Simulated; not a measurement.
# Yb2S4Rb2, PBE: a self-consistent calculation at fixed positions

Program: an electronic-structure code (development build), plane waves with its own PAW datasets. The cell is strained, with displaced atoms. It was generated, and needn't be a real material.

## Input

Lengths are in Å, energies in eV and positions fractional. Keys for the starting density, mixing and convergence are left out.

```yaml
crystal:
  lattice:
    - [6.338566, 3.600361, -0.00675]
    - [-2.032112, 3.46051, -0.00308]
    - [2.109374, 1.191362, 7.752271]
  atoms:
    - { symbol: Yb, position: [0.974452, 0.559163, 0.524373] }
    - { symbol: Yb, position: [0.495948, 0.019739, 0.514081] }
    - { symbol: S, position: [0.266535, 0.49473, 0.698695] }
    - { symbol: S, position: [0.763771, 0.955788, 0.681551] }
    - { symbol: S, position: [0.237278, 0.01617, 0.319629] }
    - { symbol: S, position: [0.699483, 0.471309, 0.3078] }
    - { symbol: Rb, position: [0.976967, 0.013365, 0.008309] }
    - { symbol: Rb, position: [0.538992, 0.501178, 0.963496] }
kpoints:
  mp_grid: { grid: [3, 5, 3], shift: [0.0, 0.0, 0.0] }
magnetization:
  spin_polarized: false
scf:
  occupations: { method: fermi_dirac }
  lower_state_search: "off"
hamiltonian:
  pseudopotentials: { kind: paw }
  xc: pbe
basis:
  ecutwfc: 420
```

## Result

- Free energy: -37744.4891 eV per cell, -4718.0611 eV per atom (its zero depends on the PAW datasets)
- Energy extrapolated to zero smearing: -37744.2711 eV per cell
- Valence electrons: 90
- k-points at the start of the run: 23
- Spin: not polarised

Electrons near each atom are the smooth valence density's integral over a sphere (radii in Å: Yb 1.40, S 1.32, Rb 1.40). The spheres may overlap, only waves up to 11 Å⁻¹ are summed, and the values aren't ionic charges.

| Atom | Electrons |
|---|---|
| Yb 1 | 22.05 |
| Yb 2 | 21.98 |
| S 3 | 5.31 |
| S 4 | 5.53 |
| S 5 | 5.22 |
| S 6 | 5.31 |
| Rb 7 | 7.47 |
| Rb 8 | 7.49 |

Long-wave Fourier components of the smooth valence density, as the integral over the cell of the density times exp(-iG·r), in electrons:

| h k l | d, Å | Re | Im |
|---|---|---|---|
| 0 0 1 | 7.755 | -37.1 | 6.75 |
| 1 0 0 | 6.959 | -1.47 | 5.56 |
| 1 0 1 | 6.171 | 0.45 | 0.21 |
| 1 0 -1 | 4.550 | 1.58 | -0.82 |
| 0 1 0 | 4.013 | 1.01 | 3.95 |
| 1 0 2 | 3.918 | 2.10 | -1.16 |
| 0 0 2 | 3.877 | 35.3 | -6.79 |
| 2 0 1 | 3.599 | -24.5 | -2.64 |
| 0 1 -1 | 3.566 | 0.87 | -2.10 |
| 0 1 1 | 3.562 | -4.19 | -7.15 |
| 1 -1 0 | 3.496 | -20.3 | -11.8 |
| 2 0 0 | 3.480 | 30.9 | 4.32 |
| 1 1 0 | 3.456 | -24.0 | 4.93 |
| 1 -1 1 | 3.384 | 30.5 | 9.14 |

This state isn't known to be the ground state.
